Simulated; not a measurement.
# Cu4Y2, r2SCAN: a self-consistent calculation at fixed positions

Program: an electronic-structure code (development build), plane waves with its own PAW datasets. The cell is a slab in vacuum. It was generated, and needn't be a real material.

## Input

Lengths are in Å, energies in eV and positions fractional. Keys for the starting density, mixing and convergence are left out.

```yaml
crystal:
  lattice:
    - [5.489776, 0.0, 0.0]
    - [-1.127755, 5.370025, 0.0]
    - [0.0, 0.0, 10.772184]
  atoms:
    - { symbol: Cu, position: [0.933566, 0.171758, 0.050461], spin: 1.0 }
    - { symbol: Cu, position: [0.282052, 0.577354, 0.058706], spin: 1.0 }
    - { symbol: Cu, position: [0.341963, 0.554071, 0.297824], spin: 1.0 }
    - { symbol: Cu, position: [0.936945, 0.184206, 0.279774], spin: 1.0 }
    - { symbol: "Y", position: [0.835553, 0.630794, 0.188278] }
    - { symbol: "Y", position: [0.419791, 0.072578, 0.157357] }
kpoints:
  mp_grid: { grid: [4, 4, 1], shift: [0.5, 0.5, 0.0] }
magnetization:
  spin_polarized: true
scf:
  occupations: { method: fermi_dirac }
hamiltonian:
  pseudopotentials: { kind: paw }
  xc: r2scan
basis:
  ecutwfc: 500
```

## Result

- Free energy: -34239.7971 eV per cell, -5706.6329 eV per atom (its zero depends on the PAW datasets)
- Energy extrapolated to zero smearing: -34239.7205 eV per cell
- Valence electrons: 98
- k-points at the start of the run: 8
- Spin: collinear, with every site's spin moment under 0.01 μB

Electrons near each atom are the smooth valence density's integral over a sphere (radii in Å: Cu 1.40, Y 1.40). The spheres may overlap, only waves up to 11 Å⁻¹ are summed, and the values aren't ionic charges.

| Atom | Electrons |
|---|---|
| Cu 1 | 18.33 |
| Cu 2 | 18.33 |
| Cu 3 | 18.28 |
| Cu 4 | 18.37 |
| Y 5 | 8.74 |
| Y 6 | 8.74 |

Long-wave Fourier components of the smooth valence density, as its integral over the cell times exp(-iG·r), in electrons:

| h k l | d, Å | Re | Im |
|---|---|---|---|
| 0 0 1 | 10.772 | 35.4 | -66.3 |
| 0 0 2 | 5.386 | -12.9 | -19.3 |
| 1 0 0 | 5.373 | 15.9 | -14.6 |
| 0 1 0 | 5.370 | -14.7 | -14.9 |
| 1 0 1 | 4.808 | 1.28 | -13.7 |
| 1 0 -1 | 4.808 | 17.2 | 2.63 |
| 0 1 1 | 4.806 | -10.5 | 5.32 |
| 0 1 -1 | 4.806 | 8.16 | -15.8 |
| 1 -1 0 | 4.261 | -1.40 | 52.2 |
| 1 -1 1 | 3.962 | 25.3 | 15.6 |
| 1 -1 -1 | 3.962 | -36.7 | 17.8 |
| 1 0 2 | 3.804 | 2.36 | -7.02 |
| 1 0 -2 | 3.804 | 3.19 | -0.53 |
| 0 1 2 | 3.803 | 2.67 | -2.15 |

This state isn't known to be the ground state.
